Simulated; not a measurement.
# Cu24Cd6Lu6, r2SCAN: a self-consistent calculation at fixed positions

Program: an electronic-structure code (development build), plane waves with its own PAW datasets. The cell is a slab in vacuum. It was generated, and needn't be a real material.

## Input

Lengths are in Å, energies in eV and positions fractional. Keys for the starting density, mixing and convergence are left out.

```yaml
crystal:
  lattice:
    - [5.186744, 0.0, 0.0]
    - [0.079808, 5.190751, 0.0]
    - [0.0, 0.0, 37.95047681]
  atoms:
    - { symbol: Cu, position: [0.67147, 0.897066, 0.29984544] }
    - { symbol: Cu, position: [0.193255, 0.383274, 0.38397971] }
    - { symbol: Cu, position: [0.709014, 0.806636, 0.48711391] }
    - { symbol: Cu, position: [0.236731, 0.268161, 0.5844392] }
    - { symbol: Cu, position: [0.671296, 0.66795, 0.68499487] }
    - { symbol: Cu, position: [0.241941, 0.194486, 0.77536854] }
    - { symbol: Cu, position: [0.43147, 0.657289, 0.25040626] }
    - { symbol: Cu, position: [0.933865, 0.075942, 0.3504387] }
    - { symbol: Cu, position: [0.475075, 0.58892, 0.43741837] }
    - { symbol: Cu, position: [0.96944, 0.047756, 0.52974934] }
    - { symbol: Cu, position: [0.443357, 0.548053, 0.63122985] }
    - { symbol: Cu, position: [0.969296, 0.904813, 0.73111617] }
    - { symbol: Cu, position: [0.179844, 0.904883, 0.291409] }
    - { symbol: Cu, position: [0.730656, 0.402662, 0.38825393] }
    - { symbol: Cu, position: [0.168553, 0.833721, 0.47763364] }
    - { symbol: Cu, position: [0.706041, 0.304601, 0.57676836] }
    - { symbol: Cu, position: [0.141112, 0.822706, 0.67525473] }
    - { symbol: Cu, position: [0.731266, 0.310608, 0.7760239] }
    - { symbol: Cu, position: [0.485793, 0.175427, 0.24585293] }
    - { symbol: Cu, position: [0.96753, 0.680668, 0.34541813] }
    - { symbol: Cu, position: [0.463551, 0.082219, 0.43383713] }
    - { symbol: Cu, position: [0.91865, 0.626423, 0.5384439] }
    - { symbol: Cu, position: [0.40498, 0.040897, 0.63507884] }
    - { symbol: Cu, position: [0.857833, 0.506353, 0.72795579] }
    - { symbol: Cd, position: [0.938312, 0.936175, 0.22397611] }
    - { symbol: Cd, position: [0.478408, 0.436079, 0.32026456] }
    - { symbol: Cd, position: [0.869194, 0.820751, 0.41676213] }
    - { symbol: Cd, position: [0.44674, 0.316649, 0.50521612] }
    - { symbol: Cd, position: [0.958521, 0.796335, 0.60208468] }
    - { symbol: Cd, position: [0.397953, 0.226231, 0.70443578] }
    - { symbol: Lu, position: [0.973227, 0.405218, 0.27597982] }
    - { symbol: Lu, position: [0.509867, 0.925908, 0.37003885] }
    - { symbol: Lu, position: [0.904617, 0.321709, 0.46758201] }
    - { symbol: Lu, position: [0.438817, 0.794218, 0.55669747] }
    - { symbol: Lu, position: [0.949375, 0.278845, 0.65702303] }
    - { symbol: Lu, position: [0.471981, 0.723449, 0.75432907] }
kpoints:
  mp_grid: { grid: [4, 4, 1], shift: [0.0, 0.0, 0.0] }
magnetization:
  spin_polarized: false
scf:
  occupations: { method: gaussian, width: 0.034 }
  lower_state_search: "off"
hamiltonian:
  pseudopotentials: { kind: paw }
  xc: r2scan
efield:
  axis: 3
  dipole_correction: true
basis:
  ecutwfc: 500
```

## Result

- Free energy: -297215.5668 eV per cell, -8255.9880 eV per atom (its zero depends on the PAW datasets)
- Energy extrapolated to zero smearing: -297215.5610 eV per cell
- Valence electrons: 726
- k-points at the start of the run: 10
- Spin: not polarised

Electrons near each atom are the smooth valence density's integral over a sphere (radii in Å: Cu 1.40, Cd 1.40, Lu 1.40). The spheres may overlap, only waves up to 11 Å⁻¹ are summed, and the values aren't ionic charges.

| Atom | Electrons |
|---|---|
| Cu 1 | 18.65 |
| Cu 2 | 18.53 |
| Cu 3 | 18.73 |
| Cu 4 | 18.54 |
| Cu 5 | 18.87 |
| Cu 6 | 18.32 |
| Cu 7 | 18.43 |
| Cu 8 | 19.02 |
| Cu 9 | 18.70 |
| Cu 10 | 18.70 |
| Cu 11 | 18.53 |
| Cu 12 | 18.68 |
| Cu 13 | 18.57 |
| Cu 14 | 18.75 |
| Cu 15 | 18.57 |
| Cu 16 | 18.46 |
| Cu 17 | 18.66 |
| Cu 18 | 18.46 |
| Cu 19 | 18.34 |
| Cu 20 | 18.96 |
| Cu 21 | 18.62 |
| Cu 22 | 18.77 |
| Cu 23 | 18.61 |
| Cu 24 | 19.19 |
| Cd 25 | 18.65 |
| Cd 26 | 18.82 |
| Cd 27 | 19.04 |
| Cd 28 | 18.82 |
| Cd 29 | 18.81 |
| Cd 30 | 18.79 |
| Lu 31 | 22.77 |
| Lu 32 | 23.08 |
| Lu 33 | 22.84 |
| Lu 34 | 22.83 |
| Lu 35 | 22.87 |
| Lu 36 | 22.82 |

Long-wave Fourier components of the smooth valence density, as the integral over the cell of the density times exp(-iG·r), in electrons:

| h k l | d, Å | Re | Im |
|---|---|---|---|
| 0 0 1 | 37.950 | -390 | 5.36 |
| 0 0 2 | 18.975 | -90.3 | 16.2 |
| 0 0 3 | 12.650 | 98.3 | -19.0 |
| 0 0 4 | 9.488 | 80.7 | -8.59 |
| 0 0 5 | 7.590 | -27.8 | 12.5 |
| 0 0 6 | 6.325 | -62.5 | 4.49 |
| 0 0 7 | 5.421 | -12.6 | 5.18 |
| 0 1 0 | 5.191 | 13.3 | 18.5 |
| 1 0 0 | 5.186 | -5.37 | 28.5 |
| 0 1 1 | 5.143 | 14.1 | -41.0 |
| 0 1 -1 | 5.143 | -20.9 | 4.18 |
| 1 0 1 | 5.138 | 13.2 | -21.7 |
| 1 0 -1 | 5.138 | -14.0 | -18.2 |
| 0 1 2 | 5.007 | 0.36 | 3.37 |

This state isn't known to be the ground state.
